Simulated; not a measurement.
# Hg4Br4S4Cu4, PBE: a self-consistent calculation at fixed positions

Program: an electronic-structure code (development build), plane waves with its own PAW datasets. The cell is disordered. It was generated, and needn't be a real material.

## Input

Lengths are in Å, energies in eV and positions fractional. Keys for the starting density, mixing and convergence are left out.

```yaml
crystal:
  lattice:
    - [7.04628, -0.236394, 0.573168]
    - [-0.173385, 8.068327, 0.114076]
    - [0.370987, -0.275309, 6.811706]
  atoms:
    - { symbol: Hg, position: [0.738298, 0.864087, 0.017696] }
    - { symbol: Hg, position: [0.892382, 0.467323, 0.088324] }
    - { symbol: Br, position: [0.765872, 0.193375, 0.828576] }
    - { symbol: Br, position: [0.9518, 0.381531, 0.495401] }
    - { symbol: Hg, position: [0.128512, 0.079357, 0.612083] }
    - { symbol: Hg, position: [0.359736, 0.276717, 0.888969] }
    - { symbol: S, position: [0.691133, 0.581348, 0.760931] }
    - { symbol: S, position: [0.102156, 0.618529, 0.743648] }
    - { symbol: S, position: [0.73623, 0.016314, 0.476315] }
    - { symbol: S, position: [0.700672, 0.685782, 0.390528] }
    - { symbol: Br, position: [0.504555, 0.357219, 0.451944] }
    - { symbol: Br, position: [0.427455, 0.038529, 0.266113] }
    - { symbol: Cu, position: [0.101569, 0.76344, 0.363946] }
    - { symbol: Cu, position: [0.039512, 0.103148, 0.166826] }
    - { symbol: Cu, position: [0.431513, 0.589986, 0.127509] }
    - { symbol: Cu, position: [0.337042, 0.8829, 0.887759] }
kpoints:
  mp_grid: { grid: [3, 3, 3], shift: [0.5, 0.5, 0.5] }
magnetization:
  spin_polarized: false
scf:
  occupations: { method: fermi_dirac }
  lower_state_search: "off"
hamiltonian:
  pseudopotentials: { kind: paw }
  xc: pbe
basis:
  ecutwfc: 420
```

## Result

- Free energy: -96486.0970 eV per cell, -6030.3811 eV per atom (its zero depends on the PAW datasets)
- Energy extrapolated to zero smearing: -96485.9474 eV per cell
- Valence electrons: 208
- k-points at the start of the run: 14
- Spin: not polarised

Electrons near each atom are the smooth valence density's integral over a sphere (radii in Å: Hg 1.40, Br 1.40, S 1.32, Cu 1.40). The spheres may overlap, only waves up to 11 Å⁻¹ are summed, and the values aren't ionic charges.

| Atom | Electrons |
|---|---|
| Hg 1 | 18.44 |
| Hg 2 | 18.40 |
| Br 3 | 6.01 |
| Br 4 | 5.99 |
| Hg 5 | 18.46 |
| Hg 6 | 18.45 |
| S 7 | 4.93 |
| S 8 | 4.93 |
| S 9 | 4.93 |
| S 10 | 4.95 |
| Br 11 | 5.97 |
| Br 12 | 5.97 |
| Cu 13 | 17.92 |
| Cu 14 | 17.95 |
| Cu 15 | 17.94 |
| Cu 16 | 17.92 |

Long-wave Fourier components of the smooth valence density, as its integral over the cell times exp(-iG·r), in electrons:

| h k l | d, Å | Re | Im |
|---|---|---|---|
| 0 1 0 | 8.058 | 15.7 | 6.41 |
| 1 0 0 | 6.999 | 15.2 | -18.6 |
| 0 0 1 | 6.762 | 38.3 | -14.8 |
| 1 -1 0 | 5.421 | 19.8 | -10.0 |
| 0 1 -1 | 5.232 | -24.4 | -7.33 |
| 1 0 1 | 5.229 | -11.7 | -9.02 |
| 1 1 0 | 5.157 | 7.49 | -24.7 |
| 0 1 1 | 5.129 | 10.5 | 16.1 |
| 1 0 -1 | 4.565 | -34.3 | 22.7 |
| 1 -1 1 | 4.497 | 14.7 | 17.5 |
| 1 1 1 | 4.283 | -14.1 | -25.9 |
| 0 2 0 | 4.029 | 5.87 | -4.73 |
| 1 -1 -1 | 4.005 | -7.35 | 22.6 |
| 1 1 -1 | 3.939 | -17.2 | 6.22 |

This state isn't known to be the ground state.
